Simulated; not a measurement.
# PbVO3, r2SCAN with spin-orbit coupling: a self-consistent calculation at fixed positions

Program: an electronic-structure code (development build), plane waves with its own PAW datasets. The cell matches entry 4004042 of the Crystallography Open Database, at 0.977 times its volume per atom.

## Input

Lengths are in Å, energies in eV and positions fractional. Keys for the starting density, mixing and convergence are left out.

```yaml
crystal:
  lattice:
    - [3.774215, 0.0, 0.0]
    - [0.0, 3.774215, 0.0]
    - [0.0, 0.0, 4.64029]
  atoms:
    - { symbol: Pb, position: [0.0, 0.0, 0.0] }
    - { symbol: V, position: [0.5, 0.5, 0.5668], spin: 2, spin_axis: [1.0, 0.0, 0.0] }
    - { symbol: O, position: [0.5, 0.5, 0.2102] }
    - { symbol: O, position: [0.5, 0.0, 0.6889] }
    - { symbol: O, position: [0.0, 0.5, 0.6889] }
kpoints:
  mp_grid: { grid: [5, 5, 4], shift: [0.0, 0.0, 0.0] }
magnetization:
  noncollinear: true
  spin_orbit: true
scf:
  occupations: { method: gaussian, width: 0.1328 }
hamiltonian:
  pseudopotentials: { kind: paw_fr }
  xc: r2scan
basis:
  ecutwfc: 500
```

## Result

- Free energy: -16511.8422 eV per cell, -3302.3684 eV per atom (its zero depends on the PAW datasets)
- Energy extrapolated to zero smearing: -16511.8421 eV per cell
- Valence electrons: 45
- k-points at the start of the run: 45
- Spin: spinor wavefunctions
- Total spin moment of the cell: about (1.0, 0.0, 0.0) μB

Electrons near each atom are the smooth valence density's integral over a sphere (radii in Å: Pb 1.40, V 1.40, O 0.95). The spheres may overlap, only waves up to 11 Å⁻¹ are summed, and the values aren't ionic charges. The spin moments are the program's own, under a smooth weight round each atom that overlaps its neighbours', so an atom can show some of a neighbour's spin and they needn't add up to the total.

| Atom | Electrons | Spin moment (x, y, z), μB |
|---|---|---|
| Pb 1 | 11.95 | 0.01, 0.00, 0.00 |
| V 2 | 13.51 | 0.90, 0.00, 0.00 |
| O 3 | 5.73 | 0.00, 0.00, 0.00 |
| O 4 | 5.75 | 0.12, 0.00, 0.00 |
| O 5 | 5.75 | 0.12, 0.00, 0.00 |

Long-wave Fourier components of the smooth valence density, as its integral over the cell times exp(-iG·r), in electrons:

| h k l | d, Å | Re | Im |
|---|---|---|---|
| 0 0 1 | 4.640 | -1.87 | 8.92 |
| 0 1 0 | 3.774 | -5.25 | 0.00 |
| 1 0 0 | 3.774 | -5.25 | 0.00 |
| 0 1 1 | 2.928 | 13.6 | 0.97 |
| 0 1 -1 | 2.928 | 13.6 | -0.97 |
| 1 0 1 | 2.928 | 13.6 | 0.97 |
| 1 0 -1 | 2.928 | 13.6 | -0.97 |
| 1 1 0 | 2.669 | 9.86 | 0.00 |
| 1 -1 0 | 2.669 | 9.86 | 0.00 |
| 0 0 2 | 2.320 | 1.46 | -11.9 |
| 1 1 1 | 2.313 | 2.98 | -7.66 |
| 1 1 -1 | 2.313 | 2.98 | 7.66 |
| 1 -1 1 | 2.313 | 2.98 | -7.66 |
| 1 -1 -1 | 2.313 | 2.98 | 7.66 |

This state isn't known to be the ground state.
